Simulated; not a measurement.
# Fe7Mo6, PBE: a self-consistent calculation at fixed positions

Program: an electronic-structure code (development build), plane waves with its own PAW datasets. The cell matches entry 1501463 of the Crystallography Open Database, at 0.986 times its volume per atom.

## Input

Lengths are in Å, energies in eV and positions fractional. Keys for the starting density, mixing and convergence are left out.

```yaml
crystal:
  lattice:
    - [4.717283, 0.0, 0.0]
    - [-2.358641, 4.085293, 0.0]
    - [-2.358641, 1.361764, 8.625695]
  atoms:
    - { symbol: Fe, position: [0.0, 0.0, 0.0] }
    - { symbol: Fe, position: [0.589, 0.90937, 0.77026] }
    - { symbol: Fe, position: [0.09063, 0.90937, 0.77026] }
    - { symbol: Fe, position: [0.09063, 0.411, 0.77026] }
    - { symbol: Fe, position: [0.90937, 0.589, 0.22974] }
    - { symbol: Fe, position: [0.90937, 0.09063, 0.22974] }
    - { symbol: Fe, position: [0.411, 0.09063, 0.22974] }
    - { symbol: Mo, position: [0.16645, 0.83355, 0.49935] }
    - { symbol: Mo, position: [0.83355, 0.16645, 0.50065] }
    - { symbol: Mo, position: [0.34837, 0.65163, 0.04511] }
    - { symbol: Mo, position: [0.65163, 0.34837, 0.95489] }
    - { symbol: Mo, position: [0.45128, 0.54872, 0.35384] }
    - { symbol: Mo, position: [0.54872, 0.45128, 0.64616] }
kpoints:
  mp_grid: { grid: [5, 5, 2], shift: [0.0, 0.0, 0.0] }
magnetization:
  spin_polarized: false
scf:
  occupations: { method: fermi_dirac }
  lower_state_search: "off"
hamiltonian:
  pseudopotentials: { kind: paw }
  xc: pbe
basis:
  ecutwfc: 420
```

## Result

- Free energy: -61099.5876 eV per cell, -4699.9683 eV per atom (its zero depends on the PAW datasets)
- Energy extrapolated to zero smearing: -61099.2490 eV per cell
- Valence electrons: 196
- k-points at the start of the run: 18
- Spin: not polarised

Electrons near each atom are the smooth valence density's integral over a sphere (radii in Å: Fe 1.40, Mo 1.40). The spheres may overlap, only waves up to 11 Å⁻¹ are summed, and the values aren't ionic charges.

| Atom | Electrons |
|---|---|
| Fe 1 | 16.27 |
| Fe 2 | 16.41 |
| Fe 3 | 16.41 |
| Fe 4 | 16.41 |
| Fe 5 | 16.41 |
| Fe 6 | 16.41 |
| Fe 7 | 16.41 |
| Mo 8 | 12.80 |
| Mo 9 | 12.80 |
| Mo 10 | 12.72 |
| Mo 11 | 12.72 |
| Mo 12 | 12.98 |
| Mo 13 | 12.98 |

Long-wave Fourier components of the smooth valence density, as its integral over the cell times exp(-iG·r), in electrons:

| h k l | d, Å | Re | Im |
|---|---|---|---|
| 0 0 1 | 8.626 | 10.2 | 0.00 |
| 0 0 2 | 4.313 | -32.2 | 0.00 |
| 0 1 0 | 4.035 | 14.8 | 0.00 |
| 1 0 0 | 4.035 | 14.8 | 0.00 |
| 1 -1 -1 | 4.035 | 14.8 | 0.00 |
| 1 -1 0 | 3.896 | 1.49 | 0.00 |
| 1 0 -1 | 3.896 | 1.49 | 0.00 |
| 0 1 1 | 3.896 | 1.49 | 0.00 |
| 1 0 1 | 3.454 | 11.6 | 0.00 |
| 1 -1 -2 | 3.454 | 11.6 | 0.00 |
| 0 1 -1 | 3.454 | 11.6 | 0.00 |
| 1 0 -2 | 3.207 | -4.01 | 0.00 |
| 1 -1 1 | 3.207 | -4.01 | 0.00 |
| 0 1 2 | 3.207 | -4.01 | 0.00 |

This state isn't known to be the ground state.
